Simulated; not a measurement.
# CsHgLi3, HSE06 with spin-orbit coupling: a self-consistent calculation at fixed positions

Program: an electronic-structure code (development build), plane waves with its own PAW datasets. The cell is a known structure type with other elements put in, at an estimated volume. It was generated, and needn't be a real material.

## Input

Lengths are in Å, energies in eV and positions fractional. Keys for the starting density, mixing and convergence are left out.

```yaml
crystal:
  lattice:
    - [4.652806, 0.0, 0.0]
    - [0.0, 4.652806, 0.0]
    - [0.0, 0.0, 4.652806]
  atoms:
    - { symbol: Cs, position: [0.0, 0.0, 0.0] }
    - { symbol: Hg, position: [0.5, 0.5, 0.5] }
    - { symbol: Li, position: [0.0, 0.5, 0.5] }
    - { symbol: Li, position: [0.5, 0.0, 0.5] }
    - { symbol: Li, position: [0.5, 0.5, 0.0] }
kpoints:
  mp_grid: { grid: [2, 2, 2], shift: [0, 0, 0] }
magnetization:
  noncollinear: true
  spin_orbit: true
scf:
  occupations: { method: fermi_dirac }
hamiltonian:
  pseudopotentials: { kind: paw_fr }
  xc: hse06
basis:
  ecutwfc: 420
```

## Result

The hybrid ran on the mesh above. Its free energy and density were then corrected to a 4×4×4 mesh, by adding the change that a PBE run showed between the two meshes.

- Free energy: -20118.4442 eV per cell, -4023.6888 eV per atom (its zero depends on the PAW datasets)
- Valence electrons: 38
- k-points at the start of the run: 4
- Spin: spinor wavefunctions, with every site's spin moment under 0.01 μB

Electrons near each atom are the smooth valence density's integral over a sphere (radii in Å: Cs 1.40, Hg 1.40, Li 1.40). The spheres may overlap, only waves up to 11 Å⁻¹ are summed, and the values aren't ionic charges.

| Atom | Electrons |
|---|---|
| Cs 1 | 6.73 |
| Hg 2 | 18.95 |
| Li 3 | 3.15 |
| Li 4 | 3.15 |
| Li 5 | 3.15 |

Long-wave Fourier components of the smooth valence density, as its integral over the cell times exp(-iG·r), in electrons:

| h k l | d, Å | Re | Im |
|---|---|---|---|
| 0 0 1 | 4.653 | -13.3 | 0.00 |
| 0 1 0 | 4.653 | -13.3 | 0.00 |
| 1 0 0 | 4.653 | -13.3 | 0.00 |
| 0 1 1 | 3.290 | 15.0 | 0.00 |
| 0 1 -1 | 3.290 | 15.0 | 0.00 |
| 1 0 1 | 3.290 | 15.0 | 0.00 |
| 1 0 -1 | 3.290 | 15.0 | 0.00 |
| 1 1 0 | 3.290 | 15.0 | 0.00 |
| 1 -1 0 | 3.290 | 15.0 | 0.00 |
| 1 1 1 | 2.686 | -3.65 | 0.00 |
| 1 1 -1 | 2.686 | -3.65 | 0.00 |
| 1 -1 1 | 2.686 | -3.65 | 0.00 |
| 1 -1 -1 | 2.686 | -3.65 | 0.00 |
| 0 0 2 | 2.326 | 15.6 | 0.00 |

This state isn't known to be the ground state.
